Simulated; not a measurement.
# TbSe, a composed functional: a self-consistent calculation at fixed positions

Program: an electronic-structure code (development build), plane waves with its own PAW datasets. The cell is a known structure type with other elements put in, at an estimated volume. It was generated, and needn't be a real material.

## Input

Lengths are in Å, energies in eV and positions fractional. Keys for the starting density, mixing and convergence are left out.

```yaml
crystal:
  lattice:
    - [0.0, 2.871927, 2.871927]
    - [2.871927, 0.0, 2.871927]
    - [2.871927, 2.871927, 0.0]
  atoms:
    - { symbol: Tb, position: [0.5, 0.5, 0.5], spin: 6.0 }
    - { symbol: Se, position: [0.0, 0.0, 0.0] }
kpoints:
  mp_grid: { grid: [3, 3, 3], shift: [0, 0, 0] }
magnetization:
  spin_polarized: true
scf:
  occupations: { method: fermi_dirac }
hamiltonian:
  pseudopotentials: { kind: paw }
  xc: { preset: r2scan0, exx: 0.243 }
basis:
  ecutwfc: 500
```

## Result

The hybrid ran on the mesh above. Its free energy and density were then corrected to a 5×5×5 mesh, by adding the change that an r2SCAN run showed between the two meshes.

- Free energy: -15435.8239 eV per cell, -7717.9120 eV per atom (its zero depends on the PAW datasets)
- Valence electrons: 35
- Spin: collinear
- Total spin moment of the cell: about 6.7 μB

Electrons near each atom are the smooth valence density's integral over a sphere (radii in Å: Tb 1.40, Se 1.40). The spheres may overlap, only waves up to 11 Å⁻¹ are summed, and the values aren't ionic charges. The spin moments are the program's own, from other spheres that don't overlap.

| Atom | Electrons | Spin moment, μB |
|---|---|---|
| Tb 1 | 16.65 | 6.22 |
| Se 2 | 15.30 | -0.01 |

Long-wave Fourier components of the smooth valence density, as its integral over the cell times exp(-iG·r), in electrons:

| h k l | d, Å | Re | Im |
|---|---|---|---|
| 0 0 1 | 3.316 | -0.67 | 0.00 |
| 0 1 0 | 3.316 | -0.67 | 0.00 |
| 1 0 0 | 3.316 | -0.67 | 0.00 |
| 1 1 1 | 3.316 | -0.67 | 0.00 |
| 0 1 1 | 2.872 | 21.6 | 0.00 |
| 1 0 1 | 2.872 | 21.6 | 0.00 |
| 1 1 0 | 2.872 | 21.6 | 0.00 |
| 0 1 -1 | 2.031 | 15.6 | 0.00 |
| 1 0 -1 | 2.031 | 15.6 | 0.00 |
| 1 1 2 | 2.031 | 15.6 | 0.00 |
| 1 -1 0 | 2.031 | 15.6 | 0.00 |
| 1 2 1 | 2.031 | 15.6 | 0.00 |
| 2 1 1 | 2.031 | 15.6 | 0.00 |
| 0 1 2 | 1.732 | 0.53 | 0.00 |

This state isn't known to be the ground state. A hybrid can settle in a wrong state on a partly filled d or f shell, so these values are doubtful.
